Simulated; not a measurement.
# Mo4O11, r2SCAN: a self-consistent calculation at fixed positions

Program: an electronic-structure code (development build), plane waves with its own PAW datasets. The cell is a crystal's, with a point defect. It was generated, and needn't be a real material.

## Input

Lengths are in Å, energies in eV and positions fractional. Keys for the starting density, mixing and convergence are left out.

```yaml
crystal:
  lattice:
    - [4.085967, 0.008075, 0.008669]
    - [0.028235, 14.124171, 0.064663]
    - [0.008099, 0.017278, 3.819652]
  atoms:
    - { symbol: Mo, position: [0.100967, 0.095407, 0.293467] }
    - { symbol: Mo, position: [0.895473, 0.886518, 0.753074] }
    - { symbol: Mo, position: [0.600103, 0.396761, 0.735326] }
    - { symbol: Mo, position: [0.438499, 0.595244, 0.230615] }
    - { symbol: O, position: [0.070501, 0.247471, 0.227465] }
    - { symbol: O, position: [0.88041, 0.748554, 0.725653] }
    - { symbol: O, position: [0.596735, 0.244237, 0.765526] }
    - { symbol: O, position: [0.42799, 0.764919, 0.230067] }
    - { symbol: O, position: [0.591472, 0.087853, 0.2522] }
    - { symbol: O, position: [0.447706, 0.9051, 0.740352] }
    - { symbol: O, position: [0.053902, 0.424416, 0.783629] }
    - { symbol: O, position: [0.883598, 0.57817, 0.241407] }
    - { symbol: O, position: [0.090054, 0.934985, 0.239678] }
    - { symbol: O, position: [0.904727, 0.074786, 0.752954] }
    - { symbol: O, position: [0.596782, 0.562219, 0.74637] }
kpoints:
  mp_grid: { grid: [5, 2, 5], shift: [0.5, 0.0, 0.5] }
magnetization:
  spin_polarized: false
scf:
  occupations: { method: gaussian, width: 0.2759 }
  lower_state_search: "off"
hamiltonian:
  pseudopotentials: { kind: paw }
  xc: r2scan
basis:
  ecutwfc: 500
```

## Result

- Free energy: -26105.8693 eV per cell, -1740.3913 eV per atom (its zero depends on the PAW datasets)
- Energy extrapolated to zero smearing: -26105.7677 eV per cell
- Valence electrons: 122
- k-points at the start of the run: 26
- Spin: not polarised

Electrons near each atom are the smooth valence density's integral over a sphere (radii in Å: Mo 1.40, O 0.95). The spheres may overlap, only waves up to 11 Å⁻¹ are summed, and the values aren't ionic charges.

| Atom | Electrons |
|---|---|
| Mo 1 | 12.42 |
| Mo 2 | 12.56 |
| Mo 3 | 12.22 |
| Mo 4 | 12.52 |
| O 5 | 5.31 |
| O 6 | 5.40 |
| O 7 | 5.29 |
| O 8 | 5.28 |
| O 9 | 5.58 |
| O 10 | 5.61 |
| O 11 | 5.58 |
| O 12 | 5.64 |
| O 13 | 5.58 |
| O 14 | 5.60 |
| O 15 | 5.64 |

Long-wave Fourier components of the smooth valence density, as the integral over the cell of the density times exp(-iG·r), in electrons:

| h k l | d, Å | Re | Im |
|---|---|---|---|
| 0 1 0 | 14.124 | 4.96 | 2.85 |
| 0 2 0 | 7.062 | 13.4 | -2.93 |
| 0 3 0 | 4.708 | -6.30 | 3.78 |
| 1 0 0 | 4.086 | 1.91 | 10.3 |
| 1 1 0 | 3.929 | 19.7 | -8.77 |
| 1 -1 0 | 3.921 | 21.3 | -1.41 |
| 0 0 1 | 3.820 | 0.31 | 5.24 |
| 0 1 1 | 3.696 | -1.79 | -4.52 |
| 0 1 -1 | 3.679 | -4.24 | 6.11 |
| 1 2 0 | 3.543 | -0.94 | 3.50 |
| 0 4 0 | 3.531 | -20.5 | -10.4 |
| 1 -2 0 | 3.531 | 5.75 | -2.36 |
| 0 2 1 | 3.372 | -36.6 | 1.32 |
| 0 2 -1 | 3.347 | 34.7 | 1.22 |

This state isn't known to be the ground state.
